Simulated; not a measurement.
# O, BLYP: a self-consistent calculation at fixed positions

Program: an electronic-structure code (development build), plane waves with its own PAW datasets. The system is an isolated atom, molecule or cluster in a periodic box.

## Input

Lengths are in Å, energies in eV and positions fractional. Keys for the starting density, mixing and convergence are left out.

```yaml
crystal:
  lattice:
    - [10.920695, 0.0, 0.0]
    - [0.0, 11.640999, 0.0]
    - [0.0, 0.0, 9.552933]
  atoms:
    - { symbol: O, position: [0.104811, 0.970917, 0.605313] }
kpoints:
  mp_grid: { grid: [1, 1, 1], shift: [0.0, 0.0, 0.0] }
magnetization:
  spin_polarized: false
scf:
  occupations: { method: methfessel_paxton, width: 0.0225 }
  lower_state_search: "off"
hamiltonian:
  pseudopotentials: { kind: paw }
  xc: blyp
basis:
  ecutwfc: 420
```

## Result

- Free energy: -562.1090 eV per cell, -562.1090 eV per atom (its zero depends on the PAW datasets)
- Energy extrapolated to zero smearing: -562.1048 eV per cell
- Valence electrons: 6
- k-points at the start of the run: 1
- Spin: not polarised

Electrons near each atom are the smooth valence density's integral over a sphere (radii in Å: O 0.95). The spheres may overlap, only waves up to 11 Å⁻¹ are summed, and the values aren't ionic charges.

| Atom | Electrons |
|---|---|
| O 1 | 4.99 |

Long-wave Fourier components of the smooth valence density, as its integral over the cell times exp(-iG·r), in electrons:

| h k l | d, Å | Re | Im |
|---|---|---|---|
| 0 1 0 | 11.641 | 5.75 | 1.06 |
| 1 0 0 | 10.921 | 4.60 | -3.56 |
| 0 0 1 | 9.553 | -4.55 | 3.55 |
| 1 1 0 | 7.965 | 5.04 | -2.60 |
| 1 -1 0 | 7.965 | 3.78 | -4.23 |
| 0 1 1 | 7.385 | -4.99 | 2.59 |
| 0 1 -1 | 7.385 | -3.73 | -4.20 |
| 1 0 1 | 7.190 | -1.39 | 5.43 |
| 1 0 -1 | 7.190 | -5.60 | -0.02 |
| 1 1 1 | 6.117 | -2.29 | 4.96 |
| 1 1 -1 | 6.117 | -5.37 | -1.01 |
| 1 -1 1 | 6.117 | -0.37 | 5.45 |
| 1 -1 -1 | 6.117 | -5.37 | 0.97 |
| 0 2 0 | 5.821 | 5.05 | 1.93 |

This state isn't known to be the ground state.
